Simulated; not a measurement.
# Pt2CdSr2, PBE: a self-consistent calculation at fixed positions

Program: an electronic-structure code (development build), plane waves with its own PAW datasets. The cell is strained, with displaced atoms. It was generated, and needn't be a real material.

## Input

Lengths are in Å, energies in eV and positions fractional. Keys for the starting density, mixing and convergence are left out.

```yaml
crystal:
  lattice:
    - [-2.264966, 2.955455, 4.634106]
    - [4.547685, 0.010267, 0.002178]
    - [2.27833, 2.893631, -4.587535]
  atoms:
    - { symbol: Pt, position: [0.730163, 0.498049, 0.733052] }
    - { symbol: Pt, position: [0.264401, 0.506998, 0.257115] }
    - { symbol: Cd, position: [0.989282, 0.98945, 0.995142] }
    - { symbol: Sr, position: [0.710581, 0.194185, 0.319237] }
    - { symbol: Sr, position: [0.309106, 0.789048, 0.699199] }
kpoints:
  mp_grid: { grid: [4, 5, 4], shift: [0.5, 0.5, 0.5] }
magnetization:
  spin_polarized: false
scf:
  occupations: { method: fermi_dirac }
  lower_state_search: "off"
hamiltonian:
  pseudopotentials: { kind: paw }
  xc: pbe
basis:
  ecutwfc: 420
```

## Result

- Free energy: -40392.6051 eV per cell, -8078.5210 eV per atom (its zero depends on the PAW datasets)
- Energy extrapolated to zero smearing: -40392.5716 eV per cell
- Valence electrons: 76
- k-points at the start of the run: 40
- Spin: not polarised

Electrons near each atom are the smooth valence density's integral over a sphere (radii in Å: Pt 1.40, Cd 1.40, Sr 1.40). The spheres may overlap, only waves up to 11 Å⁻¹ are summed, and the values aren't ionic charges.

| Atom | Electrons |
|---|---|
| Pt 1 | 16.97 |
| Pt 2 | 16.95 |
| Cd 3 | 18.91 |
| Sr 4 | 8.09 |
| Sr 5 | 8.09 |

Long-wave Fourier components of the smooth valence density, as its integral over the cell times exp(-iG·r), in electrons:

| h k l | d, Å | Re | Im |
|---|---|---|---|
| 1 0 0 | 4.975 | 9.41 | 1.37 |
| 0 0 1 | 4.904 | 9.48 | 0.75 |
| 1 0 -1 | 4.612 | 35.1 | 0.25 |
| 0 1 0 | 4.080 | -7.76 | 1.69 |
| 1 -1 -1 | 4.077 | -6.70 | -0.80 |
| 0 1 1 | 3.598 | 6.32 | 1.55 |
| 1 -1 0 | 3.582 | 5.82 | 1.36 |
| 1 0 1 | 2.924 | 1.24 | -0.79 |
| 1 1 0 | 2.851 | 22.8 | 1.67 |
| 2 -1 -1 | 2.841 | 21.8 | -0.24 |
| 1 -1 -2 | 2.822 | 20.5 | -0.80 |
| 0 1 -1 | 2.817 | 20.5 | 1.14 |
| 2 0 -1 | 2.739 | 16.7 | 0.85 |
| 1 0 -2 | 2.704 | 18.7 | 0.49 |

This state isn't known to be the ground state.
